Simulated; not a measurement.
# V2C4O4, PBE +U: a self-consistent calculation at fixed positions

Program: an electronic-structure code (development build), plane waves with its own PAW datasets. The cell is a known structure type with other elements put in, at an estimated volume. It was generated, and needn't be a real material.

## Input

Lengths are in Å, energies in eV and positions fractional. Keys for the starting density, mixing and convergence are left out.

```yaml
crystal:
  lattice:
    - [5.80711005, 0.0, 0.0]
    - [0.0, 5.80711005, 0.0]
    - [0.0, 0.0, 5.80711005]
  atoms:
    - { symbol: V, position: [0.5, 0.5, 0.5], spin: 2.0 }
    - { symbol: C, position: [0.1923, 0.1923, 0.1923], spin: 0.0 }
    - { symbol: C, position: [0.1923, 0.8077, 0.8077], spin: 0.0 }
    - { symbol: C, position: [0.8077, 0.8077, 0.1923], spin: 0.0 }
    - { symbol: C, position: [0.8077, 0.1923, 0.8077], spin: 0.0 }
    - { symbol: V, position: [0.0, 0.0, 0.0], spin: -2.0 }
    - { symbol: O, position: [0.2988, 0.2988, 0.2988], spin: 0.0 }
    - { symbol: O, position: [0.2988, 0.7012, 0.7012], spin: 0.0 }
    - { symbol: O, position: [0.7012, 0.7012, 0.2988], spin: 0.0 }
    - { symbol: O, position: [0.7012, 0.2988, 0.7012], spin: 0.0 }
kpoints:
  mp_grid: { grid: [3, 3, 3], shift: [0.5, 0.5, 0.5] }
magnetization:
  spin_polarized: true
scf:
  occupations: { method: cold, width: 0.0273 }
hamiltonian:
  pseudopotentials: { kind: paw }
  xc: pbe
  hubbard:
    projectors: all-electron-ortho-atomic
    sites: [{ species: V, l: d, u_eff: 5.11 }, { species: O, l: p, u_eff: 0.0 }]
    v: [{ species: [V, O], l: [d, p], v: 0.68, r_cut: 2.428 }]
basis:
  ecutwfc: 420
```

## Result

- Free energy: -9080.5379 eV per cell, -908.0538 eV per atom (its zero depends on the PAW datasets)
- Energy extrapolated to zero smearing: -9080.5379 eV per cell
- Valence electrons: 66
- k-points at the start of the run: 14 (the crystal's symmetry wasn't imposed)
- Spin: collinear
- Total spin moment of the cell: about 0.0 μB

Electrons near each atom are the smooth valence density's integral over a sphere (radii in Å: V 1.40, C 1.06, O 0.95). The spheres may overlap, only waves up to 11 Å⁻¹ are summed, and the values aren't ionic charges. The spin moments are the program's own, from other spheres that don't overlap.

| Atom | Electrons | Spin moment, μB |
|---|---|---|
| V 1 | 12.37 | 2.44 |
| C 2 | 5.34 | 0.03 |
| C 3 | 5.34 | 0.03 |
| C 4 | 5.34 | 0.03 |
| C 5 | 5.34 | 0.03 |
| V 6 | 13.08 | -1.77 |
| O 7 | 6.23 | -0.07 |
| O 8 | 6.23 | -0.07 |
| O 9 | 6.23 | -0.07 |
| O 10 | 6.23 | -0.07 |

Long-wave Fourier components of the smooth valence density, as its integral over the cell times exp(-iG·r), in electrons:

| h k l | d, Å | Re | Im |
|---|---|---|---|
| 0 0 1 | 5.807 | -1.55 | 0.00 |
| 0 1 0 | 5.807 | -1.52 | 0.00 |
| 1 0 0 | 5.807 | -1.52 | 0.00 |
| 0 1 1 | 4.106 | 23.5 | 0.00 |
| 0 1 -1 | 4.106 | 23.5 | 0.00 |
| 1 0 1 | 4.106 | 23.5 | 0.00 |
| 1 0 -1 | 4.106 | 23.5 | 0.00 |
| 1 1 0 | 4.106 | 23.6 | 0.00 |
| 1 -1 0 | 4.106 | 23.6 | 0.00 |
| 1 1 1 | 3.353 | -0.12 | 24.0 |
| 1 1 -1 | 3.353 | -0.12 | -24.0 |
| 1 -1 1 | 3.353 | -0.12 | -24.0 |
| 1 -1 -1 | 3.353 | -0.12 | 24.0 |
| 0 0 2 | 2.904 | -3.84 | 0.00 |

This state isn't known to be the ground state.
